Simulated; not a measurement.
# GeCs2F6, r2SCAN: a self-consistent calculation at fixed positions

Program: an electronic-structure code (development build), plane waves with its own PAW datasets. The cell is strained, with displaced atoms. It was generated, and needn't be a real material.

## Input

Lengths are in Å, energies in eV and positions fractional. Keys for the starting density, mixing and convergence are left out.

```yaml
crystal:
  lattice:
    - [0.02196, 4.510605, 4.591235]
    - [4.478542, 0.013853, 4.599342]
    - [4.493264, 4.533434, -0.000869]
  atoms:
    - { symbol: Ge, position: [0.985952, 0.000213, 0.99733] }
    - { symbol: Cs, position: [0.258937, 0.243006, 0.261115] }
    - { symbol: Cs, position: [0.743153, 0.7663, 0.7428] }
    - { symbol: F, position: [0.779918, 0.207846, 0.208451] }
    - { symbol: F, position: [0.205635, 0.805327, 0.20078] }
    - { symbol: F, position: [0.205782, 0.800811, 0.79885] }
    - { symbol: F, position: [0.803877, 0.202651, 0.797035] }
    - { symbol: F, position: [0.21093, 0.208665, 0.791698] }
    - { symbol: F, position: [0.807955, 0.799883, 0.191528] }
kpoints:
  mp_grid: { grid: [4, 4, 4], shift: [0.5, 0.5, 0.0] }
magnetization:
  spin_polarized: false
scf:
  occupations: { method: fermi_dirac }
  lower_state_search: "off"
hamiltonian:
  pseudopotentials: { kind: paw }
  xc: r2scan
basis:
  ecutwfc: 500
```

## Result

- Free energy: -20542.5895 eV per cell, -2282.5099 eV per atom (its zero depends on the PAW datasets)
- Energy extrapolated to zero smearing: -20542.5895 eV per cell
- Valence electrons: 74
- k-points at the start of the run: 32
- Spin: not polarised

Electrons near each atom are the smooth valence density's integral over a sphere (radii in Å: Ge 1.40, Cs 1.40, F 0.96). The spheres may overlap, only waves up to 11 Å⁻¹ are summed, and the values aren't ionic charges.

| Atom | Electrons |
|---|---|
| Ge 1 | 15.01 |
| Cs 2 | 6.68 |
| Cs 3 | 6.68 |
| F 4 | 6.73 |
| F 5 | 6.73 |
| F 6 | 6.78 |
| F 7 | 6.81 |
| F 8 | 6.71 |
| F 9 | 6.80 |

Long-wave Fourier components of the smooth valence density, as the integral over the cell of the density times exp(-iG·r), in electrons:

| h k l | d, Å | Re | Im |
|---|---|---|---|
| 0 0 1 | 5.243 | 22.6 | 0.36 |
| 1 1 1 | 5.242 | 23.8 | 0.72 |
| 0 1 0 | 5.220 | 24.2 | -0.38 |
| 1 0 0 | 5.208 | 22.0 | 0.70 |
| 1 1 0 | 4.596 | 15.4 | 1.79 |
| 1 0 1 | 4.515 | 15.6 | 1.79 |
| 0 1 1 | 4.475 | 15.4 | 1.23 |
| 0 1 -1 | 3.224 | 9.29 | 0.71 |
| 2 1 1 | 3.218 | 8.75 | 3.55 |
| 1 2 1 | 3.209 | 9.00 | 0.51 |
| 1 0 -1 | 3.204 | 8.72 | 0.67 |
| 1 1 2 | 3.191 | 9.03 | 1.62 |
| 1 -1 0 | 3.165 | 8.60 | -0.03 |
| 1 1 -1 | 2.762 | 6.76 | 1.69 |

This state isn't known to be the ground state.
